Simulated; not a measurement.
# SrMg2P2, a composed functional: a self-consistent calculation at fixed positions

Program: an electronic-structure code (development build), plane waves with its own PAW datasets. The cell is a known structure type with other elements put in, at an estimated volume. It was generated, and needn't be a real material.

## Input

Lengths are in Å, energies in eV and positions fractional. Keys for the starting density, mixing and convergence are left out.

```yaml
crystal:
  lattice:
    - [2.169359, 3.757441, 0.0]
    - [-2.169359, 3.757441, 0.0]
    - [0.0, 0.0, 7.127895]
  atoms:
    - { symbol: Sr, position: [0.0, 0.0, 0.0] }
    - { symbol: Mg, position: [0.3333, 0.3334, 0.6342] }
    - { symbol: Mg, position: [0.6667, 0.6666, 0.3658] }
    - { symbol: P, position: [0.3333, 0.3334, 0.2507] }
    - { symbol: P, position: [0.6667, 0.6666, 0.7493] }
kpoints:
  mp_grid: { grid: [3, 3, 2], shift: [0, 0, 0] }
magnetization:
  spin_polarized: false
scf:
  occupations: { method: fermi_dirac }
hamiltonian:
  pseudopotentials: { kind: paw }
  xc:
    exchange: hjs_pbesol
    correlation: pbesol
    exx: { coeff: 0.158, omega: 0.208 }
basis:
  ecutwfc: 420
```

## Result

The hybrid ran on the mesh above. Its free energy and density were then corrected to a 5×5×3 mesh, by adding the change that a PBEsol run showed between the two meshes.

- Free energy: -8823.5437 eV per cell, -1764.7087 eV per atom (its zero depends on the PAW datasets)
- Valence electrons: 40
- k-points at the start of the run: 8
- Spin: not polarised

Electrons near each atom are the smooth valence density's integral over a sphere (radii in Å: Sr 1.40, Mg 1.40, P 1.39). The spheres may overlap, only waves up to 11 Å⁻¹ are summed, and the values aren't ionic charges.

| Atom | Electrons |
|---|---|
| Sr 1 | 8.07 |
| Mg 2 | 8.97 |
| Mg 3 | 8.97 |
| P 4 | 4.54 |
| P 5 | 4.54 |

Long-wave Fourier components of the smooth valence density, as its integral over the cell times exp(-iG·r), in electrons:

| h k l | d, Å | Re | Im |
|---|---|---|---|
| 0 0 1 | 7.128 | -3.82 | 0.00 |
| 1 0 0 | 3.757 | -4.69 | 0.00 |
| 1 1 0 | 3.757 | -4.69 | 0.00 |
| 0 1 0 | 3.757 | -4.69 | 0.00 |
| 0 0 2 | 3.564 | -1.32 | 0.00 |
| 1 0 1 | 3.324 | 15.7 | 0.00 |
| 1 0 -1 | 3.324 | 4.52 | 0.00 |
| 1 1 1 | 3.324 | 4.52 | 0.00 |
| 1 1 -1 | 3.324 | 15.7 | 0.00 |
| 0 1 1 | 3.324 | 15.7 | 0.00 |
| 0 1 -1 | 3.324 | 4.53 | 0.00 |
| 1 0 2 | 2.586 | -5.60 | 0.00 |
| 1 0 -2 | 2.586 | 17.1 | 0.00 |
| 1 1 2 | 2.586 | 17.1 | 0.00 |

This state isn't known to be the ground state.
